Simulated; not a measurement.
# O2Y2N, LDA: a self-consistent calculation at fixed positions

Program: an electronic-structure code (development build), plane waves with its own PAW datasets. The cell is a crystal's, with a point defect. It was generated, and needn't be a real material.

## Input

Lengths are in Å, energies in eV and positions fractional. Keys for the starting density, mixing and convergence are left out.

```yaml
crystal:
  lattice:
    - [-5.287981, 2.644081, 2.641435]
    - [2.645593, 0.000395, 2.644245]
    - [2.644541, 2.643737, 0.001447]
  atoms:
    - { symbol: O, position: [0.235269, 0.723152, 0.74939] }
    - { symbol: O, position: [0.749505, 0.265239, 0.239338] }
    - { symbol: "Y", position: [0.002977, 0.998148, 0.99362] }
    - { symbol: "Y", position: [0.483777, 0.49974, 0.46879] }
    - { symbol: "N", position: [0.198304, 0.099729, 0.564483] }
kpoints:
  mp_grid: { grid: [3, 6, 6], shift: [0.5, 0.5, 0.5] }
magnetization:
  spin_polarized: false
scf:
  occupations: { method: fermi_dirac }
  lower_state_search: "off"
hamiltonian:
  pseudopotentials: { kind: paw }
  xc: lda
basis:
  ecutwfc: 420
```

## Result

- Free energy: -8978.3099 eV per cell, -1795.6620 eV per atom (its zero depends on the PAW datasets)
- Energy extrapolated to zero smearing: -8978.2720 eV per cell
- Valence electrons: 39
- k-points at the start of the run: 54
- Spin: not polarised

Electrons near each atom are the smooth valence density's integral over a sphere (radii in Å: O 0.95, Y 1.40, N 1.02). The spheres may overlap, only waves up to 11 Å⁻¹ are summed, and the values aren't ionic charges.

| Atom | Electrons |
|---|---|
| O 1 | 5.98 |
| O 2 | 5.49 |
| Y 3 | 9.04 |
| Y 4 | 9.12 |
| N 5 | 5.69 |

Long-wave Fourier components of the smooth valence density, as its integral over the cell times exp(-iG·r), in electrons:

| h k l | d, Å | Re | Im |
|---|---|---|---|
| 1 0 0 | 6.105 | 2.00 | -5.32 |
| 1 -1 -1 | 3.190 | -3.01 | 0.65 |
| 0 1 0 | 3.188 | 1.59 | -2.50 |
| 0 0 1 | 3.188 | -2.93 | 0.31 |
| 0 1 1 | 3.054 | 0.02 | 3.71 |
| 1 -1 0 | 3.053 | 4.88 | -1.50 |
| 2 0 0 | 3.052 | -1.02 | -2.09 |
| 1 0 -1 | 3.052 | -0.51 | 1.68 |
| 2 -1 -1 | 2.644 | 16.7 | 2.81 |
| 1 0 1 | 2.644 | 17.1 | 5.10 |
| 1 1 0 | 2.643 | 15.9 | -1.77 |
| 2 -1 0 | 2.427 | -0.11 | -3.80 |
| 1 1 1 | 2.426 | 0.88 | 0.85 |
| 2 0 -1 | 2.425 | 0.43 | 1.97 |

This state isn't known to be the ground state.
